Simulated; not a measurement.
# BiCuF4, HSE06: a self-consistent calculation at fixed positions

Program: an electronic-structure code (development build), plane waves with its own PAW datasets. The cell is a known structure type with other elements put in, at an estimated volume. It was generated, and needn't be a real material.

## Input

Lengths are in Å, energies in eV and positions fractional. Keys for the starting density, mixing and convergence are left out.

```yaml
crystal:
  lattice:
    - [3.47832879, 0.0, 0.0]
    - [0.0, 3.47832879, 0.0]
    - [0.0, 0.0, 5.99537804]
  atoms:
    - { symbol: Bi, position: [0.5, 0.5, 0.5] }
    - { symbol: Cu, position: [0.0, 0.0, 0.0], spin: 1.0 }
    - { symbol: F, position: [0.5, 0.0, 0.0] }
    - { symbol: F, position: [0.0, 0.5, 0.0] }
    - { symbol: F, position: [0.0, 0.0, 0.277] }
    - { symbol: F, position: [0.0, 0.0, 0.723] }
kpoints:
  mp_grid: { grid: [5, 5, 3], shift: [0, 0, 0] }
magnetization:
  spin_polarized: true
scf:
  occupations: { method: cold, width: 0.1059 }
hamiltonian:
  pseudopotentials: { kind: paw }
  xc: hse06
basis:
  ecutwfc: 420
```

## Result

- Free energy: -22250.4481 eV per cell, -3708.4080 eV per atom (its zero depends on the PAW datasets)
- Energy extrapolated to zero smearing: -22250.4467 eV per cell
- Valence electrons: 62
- k-points at the start of the run: 12
- Spin: collinear
- Total spin moment of the cell: about -0.7 μB

Electrons near each atom are the smooth valence density's integral over a sphere (radii in Å: Bi 1.40, Cu 1.40, F 0.96). The spheres may overlap, only waves up to 11 Å⁻¹ are summed, and the values aren't ionic charges. The spin moments are the program's own, from other spheres that don't overlap.

| Atom | Electrons | Spin moment, μB |
|---|---|---|
| Bi 1 | 12.41 | 0.03 |
| Cu 2 | 22.71 | -0.58 |
| F 3 | 6.93 | -0.01 |
| F 4 | 6.93 | -0.01 |
| F 5 | 6.88 | -0.06 |
| F 6 | 6.88 | -0.06 |

Long-wave Fourier components of the smooth valence density, as its integral over the cell times exp(-iG·r), in electrons:

| h k l | d, Å | Re | Im |
|---|---|---|---|
| 0 0 1 | 5.995 | 16.2 | 0.00 |
| 0 1 0 | 3.478 | 18.1 | 0.00 |
| 1 0 0 | 3.478 | 18.1 | 0.00 |
| 0 1 1 | 3.009 | 20.3 | 0.00 |
| 0 1 -1 | 3.009 | 20.3 | 0.00 |
| 1 0 1 | 3.009 | 20.3 | 0.00 |
| 1 0 -1 | 3.009 | 20.3 | 0.00 |
| 0 0 2 | 2.998 | 23.2 | 0.00 |
| 1 1 0 | 2.459 | 18.9 | 0.00 |
| 1 -1 0 | 2.459 | 18.9 | 0.00 |
| 1 1 1 | 2.276 | -3.71 | 0.00 |
| 1 1 -1 | 2.276 | -3.71 | 0.00 |
| 1 -1 1 | 2.276 | -3.71 | 0.00 |
| 1 -1 -1 | 2.276 | -3.71 | 0.00 |

A later search on this cell and these settings reached a state 44 meV per atom lower, so the state above isn't the ground state.
